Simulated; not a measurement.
# BeSe2, PBEsol: a self-consistent calculation at fixed positions

Program: an electronic-structure code (development build), plane waves with its own PAW datasets. The cell is a known structure type with other elements put in, at an estimated volume. It was generated, and needn't be a real material.

## Input

Lengths are in Å, energies in eV and positions fractional. Keys for the starting density, mixing and convergence are left out.

```yaml
crystal:
  lattice:
    - [1.66102, 2.876967, 0.0]
    - [-1.66102, 2.876967, 0.0]
    - [0.0, -1.917978, 6.100417]
  atoms:
    - { symbol: Be, position: [0.0, 0.0, 0.0] }
    - { symbol: Se, position: [0.25, 0.25, 0.75] }
    - { symbol: Se, position: [0.75, 0.75, 0.25] }
kpoints:
  mp_grid: { grid: [6, 6, 3], shift: [0.0, 0.0, 0.0] }
magnetization:
  spin_polarized: false
scf:
  occupations: { method: fermi_dirac }
  lower_state_search: "off"
hamiltonian:
  pseudopotentials: { kind: paw }
  xc: pbesol
basis:
  ecutwfc: 420
```

## Result

- Free energy: -10938.8078 eV per cell, -3646.2693 eV per atom (its zero depends on the PAW datasets)
- Energy extrapolated to zero smearing: -10938.7725 eV per cell
- Valence electrons: 34
- k-points at the start of the run: 34
- Spin: not polarised

Electrons near each atom are the smooth valence density's integral over a sphere (radii in Å: Be 1.31, Se 1.40). The spheres may overlap, only waves up to 11 Å⁻¹ are summed, and the values aren't ionic charges.

| Atom | Electrons |
|---|---|
| Be 1 | 1.81 |
| Se 2 | 14.83 |
| Se 3 | 14.83 |

Long-wave Fourier components of the smooth valence density, as its integral over the cell times exp(-iG·r), in electrons:

| h k l | d, Å | Re | Im |
|---|---|---|---|
| 0 0 1 | 6.100 | 1.42 | 0.00 |
| 0 0 2 | 3.050 | -21.3 | 0.00 |
| 0 1 0 | 2.842 | 0.40 | 0.00 |
| 1 0 0 | 2.842 | 0.40 | 0.00 |
| 1 1 -1 | 2.842 | 0.40 | 0.00 |
| 0 1 -1 | 2.744 | -20.0 | 0.00 |
| 1 0 -1 | 2.744 | -20.0 | 0.00 |
| 1 1 0 | 2.744 | -20.0 | 0.00 |
| 0 1 1 | 2.436 | 18.7 | 0.00 |
| 1 0 1 | 2.436 | 18.7 | 0.00 |
| 1 1 -2 | 2.436 | 18.8 | 0.00 |
| 0 1 -2 | 2.262 | 0.07 | 0.00 |
| 1 0 -2 | 2.262 | 0.07 | 0.00 |
| 1 1 1 | 2.262 | 0.07 | 0.00 |

This state isn't known to be the ground state.
